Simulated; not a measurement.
# HoFe5, r2SCAN +U: a self-consistent calculation at fixed positions

Program: an electronic-structure code (development build), plane waves with its own PAW datasets. The cell is strained, with displaced atoms. It was generated, and needn't be a real material.

## Input

Lengths are in Å, energies in eV and positions fractional. Keys for the starting density, mixing and convergence are left out.

```yaml
crystal:
  lattice:
    - [2.540776, 4.332767, -0.098164]
    - [-2.50456, 4.311858, -0.076976]
    - [-0.017875, -0.085305, 4.199141]
  atoms:
    - { symbol: Ho, position: [0.991347, 0.033788, 0.00601], spin: 4.0 }
    - { symbol: Fe, position: [0.31863, 0.334237, 0.002933], spin: -4.0 }
    - { symbol: Fe, position: [0.640713, 0.672045, 0.029997], spin: 4.0 }
    - { symbol: Fe, position: [0.494902, 0.476909, 0.468621], spin: -4.0 }
    - { symbol: Fe, position: [0.552157, 0.933711, 0.496082], spin: 4.0 }
    - { symbol: Fe, position: [0.024276, 0.502626, 0.50683], spin: -4.0 }
kpoints:
  mp_grid: { grid: [4, 4, 4], shift: [0.0, 0.5, 0.0] }
magnetization:
  spin_polarized: true
scf:
  occupations: { method: fermi_dirac }
hamiltonian:
  pseudopotentials: { kind: paw }
  xc: r2scan
  hubbard:
    projectors: all-electron-ortho-atomic
    sites:
      - { species: Fe, l: d, u_eff: 5.54 }
      - { species: Ho, l: f, u_eff: 4.03 }
basis:
  ecutwfc: 500
```

## Result

- Free energy: -33747.2581 eV per cell, -5624.5430 eV per atom (its zero depends on the PAW datasets)
- Energy extrapolated to zero smearing: -33747.2228 eV per cell
- Valence electrons: 101
- k-points at the start of the run: 32
- Spin: collinear
- Total spin moment of the cell: about 1.6 μB

Electrons near each atom are the smooth valence density's integral over a sphere (radii in Å: Ho 1.40, Fe 1.40). The spheres may overlap, only waves up to 11 Å⁻¹ are summed, and the values aren't ionic charges. The spin moments are the program's own, from other spheres that don't overlap.

| Atom | Electrons | Spin moment, μB |
|---|---|---|
| Ho 1 | 18.82 | 4.14 |
| Fe 2 | 15.76 | -2.75 |
| Fe 3 | 15.82 | 2.68 |
| Fe 4 | 15.83 | -2.73 |
| Fe 5 | 15.85 | 2.65 |
| Fe 6 | 15.83 | -2.63 |

Long-wave Fourier components of the smooth valence density, as its integral over the cell times exp(-iG·r), in electrons:

| h k l | d, Å | Re | Im |
|---|---|---|---|
| 1 0 0 | 4.372 | -10.7 | 0.93 |
| 0 1 0 | 4.341 | -11.6 | 0.55 |
| 1 1 0 | 4.319 | -10.1 | -0.54 |
| 0 0 1 | 4.196 | 2.87 | -5.74 |
| 1 1 -1 | 3.073 | 15.8 | -4.10 |
| 1 0 -1 | 3.070 | 10.7 | -6.63 |
| 0 1 -1 | 3.038 | 12.8 | -8.13 |
| 0 1 1 | 2.997 | 15.4 | -3.87 |
| 1 0 1 | 2.987 | 13.7 | 1.39 |
| 1 1 1 | 2.951 | 12.2 | -7.88 |
| 1 -1 0 | 2.522 | 24.0 | 13.3 |
| 2 1 0 | 2.510 | 21.7 | 2.27 |
| 1 2 0 | 2.492 | 22.5 | -12.4 |
| 2 1 -1 | 2.192 | 36.5 | 5.35 |

A later search on this cell and these settings reached a lower state, so the state above isn't the ground state. An open f shell has many self-consistent states, and a run often ends in a higher one.
